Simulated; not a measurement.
# Br4Be2, PBE: a self-consistent calculation at fixed positions

Program: an electronic-structure code (development build), plane waves with its own PAW datasets. The cell matches entry 1526850 of the Crystallography Open Database, at 1.004 times its volume per atom.

## Input

Lengths are in Å, energies in eV and positions fractional. Keys for the starting density, mixing and convergence are left out.

```yaml
crystal:
  lattice:
    - [0.0, 0.0, 5.550214]
    - [5.576248, 0.0, 0.0]
    - [2.788124, 5.209271, -2.775107]
  atoms:
    - { symbol: Br, position: [0.11501, 0.09919, 0.23002] }
    - { symbol: Br, position: [0.88499, 0.90081, 0.76998] }
    - { symbol: Br, position: [0.38499, 0.32921, 0.76998] }
    - { symbol: Br, position: [0.61501, 0.67079, 0.23002] }
    - { symbol: Be, position: [0.25, 0.0, 0.0] }
    - { symbol: Be, position: [0.75, 0.0, 0.0] }
kpoints:
  mp_grid: { grid: [4, 4, 4], shift: [0.0, 0.0, 0.0] }
magnetization:
  spin_polarized: false
scf:
  occupations: { method: fermi_dirac }
  lower_state_search: "off"
hamiltonian:
  pseudopotentials: { kind: paw }
  xc: pbe
basis:
  ecutwfc: 420
```

## Result

- Free energy: -11324.3895 eV per cell, -1887.3983 eV per atom (its zero depends on the PAW datasets)
- Energy extrapolated to zero smearing: -11324.3895 eV per cell
- Valence electrons: 32
- k-points at the start of the run: 18
- Spin: not polarised

Electrons near each atom are the smooth valence density's integral over a sphere (radii in Å: Br 1.40, Be 1.31). The spheres may overlap, only waves up to 11 Å⁻¹ are summed, and the values aren't ionic charges.

| Atom | Electrons |
|---|---|
| Br 1 | 6.17 |
| Br 2 | 6.17 |
| Br 3 | 6.17 |
| Br 4 | 6.17 |
| Be 5 | 2.22 |
| Be 6 | 2.22 |

Long-wave Fourier components of the smooth valence density, as its integral over the cell times exp(-iG·r), in electrons:

| h k l | d, Å | Re | Im |
|---|---|---|---|
| 0 0 1 | 5.209 | 5.12 | 0.00 |
| 0 1 0 | 4.916 | 5.66 | 0.00 |
| 0 1 1 | 4.916 | 5.66 | 0.00 |
| 1 1 1 | 3.139 | -12.0 | 0.00 |
| 1 -1 0 | 3.139 | 12.0 | 0.00 |
| 1 1 -1 | 3.139 | 12.0 | 0.00 |
| 1 -1 -2 | 3.139 | -12.0 | 0.00 |
| 0 1 2 | 2.948 | -0.59 | 0.00 |
| 0 1 -1 | 2.948 | -0.59 | 0.00 |
| 0 2 1 | 2.788 | -7.85 | 0.00 |
| 2 0 -1 | 2.775 | 9.13 | 0.00 |
| 0 0 2 | 2.605 | -7.32 | 0.00 |
| 0 2 0 | 2.458 | -0.42 | 0.00 |
| 0 2 2 | 2.458 | -0.42 | 0.00 |

This state isn't known to be the ground state.
